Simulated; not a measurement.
# F4S4Hg6, PBE: a self-consistent calculation at fixed positions

Program: an electronic-structure code (development build), plane waves with its own PAW datasets. The cell is a slab in vacuum. It was generated, and needn't be a real material.

## Input

Lengths are in Å, energies in eV and positions fractional. Keys for the starting density, mixing and convergence are left out.

```yaml
crystal:
  lattice:
    - [7.170939, 0.0, 0.0]
    - [-2.343335, 6.748968, 0.0]
    - [0.0, 0.0, 22.04963931]
  atoms:
    - { symbol: F, position: [0.723113, 0.713786, 0.5570473] }
    - { symbol: F, position: [0.964696, 0.365937, 0.40051521] }
    - { symbol: F, position: [0.461065, 0.967981, 0.38549383] }
    - { symbol: F, position: [0.125143, 0.199161, 0.52562656] }
    - { symbol: S, position: [0.456914, 0.422495, 0.41533859] }
    - { symbol: S, position: [0.935402, 0.844346, 0.39322208] }
    - { symbol: S, position: [0.24483, 0.720401, 0.5030398] }
    - { symbol: S, position: [0.618316, 0.208421, 0.53004874] }
    - { symbol: Hg, position: [0.111617, 0.871744, 0.58842893] }
    - { symbol: Hg, position: [0.759652, 0.972458, 0.45424568] }
    - { symbol: Hg, position: [0.789664, 0.099315, 0.61450617] }
    - { symbol: Hg, position: [0.379444, 0.490531, 0.57375245] }
    - { symbol: Hg, position: [0.21871, 0.107073, 0.42020787] }
    - { symbol: Hg, position: [0.894725, 0.474825, 0.51708637] }
kpoints:
  mp_grid: { grid: [3, 3, 1], shift: [0.0, 0.0, 0.0] }
magnetization:
  spin_polarized: false
scf:
  occupations: { method: gaussian, width: 0.1311 }
  lower_state_search: "off"
hamiltonian:
  pseudopotentials: { kind: paw }
  xc: pbe
efield:
  axis: 3
  dipole_correction: true
  amplitude: -0.27
basis:
  ecutwfc: 420
```

## Result

- Free energy: -89713.5436 eV per cell, -6408.1103 eV per atom (its zero depends on the PAW datasets)
- Energy extrapolated to zero smearing: -89713.4813 eV per cell
- Valence electrons: 172
- k-points at the start of the run: 5
- Spin: not polarised

Electrons near each atom are the smooth valence density's integral over a sphere (radii in Å: F 0.96, S 1.32, Hg 1.40). The spheres may overlap, only waves up to 11 Å⁻¹ are summed, and the values aren't ionic charges.

| Atom | Electrons |
|---|---|
| F 1 | 6.60 |
| F 2 | 6.51 |
| F 3 | 6.55 |
| F 4 | 6.60 |
| S 5 | 4.95 |
| S 6 | 5.28 |
| S 7 | 5.05 |
| S 8 | 5.28 |
| Hg 9 | 18.44 |
| Hg 10 | 18.52 |
| Hg 11 | 18.47 |
| Hg 12 | 18.34 |
| Hg 13 | 18.60 |
| Hg 14 | 18.57 |

Long-wave Fourier components of the smooth valence density, as its integral over the cell times exp(-iG·r), in electrons:

| h k l | d, Å | Re | Im |
|---|---|---|---|
| 0 0 1 | 22.050 | -151 | 8.69 |
| 0 0 2 | 11.025 | 97.3 | -14.2 |
| 0 0 3 | 7.350 | -32.3 | 15.4 |
| 1 0 0 | 6.774 | 23.8 | 5.65 |
| 0 1 0 | 6.749 | 24.5 | -11.2 |
| 1 0 1 | 6.476 | -27.6 | -1.51 |
| 1 0 -1 | 6.476 | -15.3 | -8.74 |
| 0 1 1 | 6.453 | -22.4 | 2.81 |
| 0 1 -1 | 6.453 | -12.9 | 15.8 |
| 1 -1 0 | 5.832 | 10.4 | 8.16 |
| 1 0 2 | 5.772 | 23.0 | -0.45 |
| 1 0 -2 | 5.772 | 7.77 | 9.58 |
| 0 1 2 | 5.756 | 10.3 | 9.66 |
| 0 1 -2 | 5.756 | -8.76 | -19.0 |

This state isn't known to be the ground state.
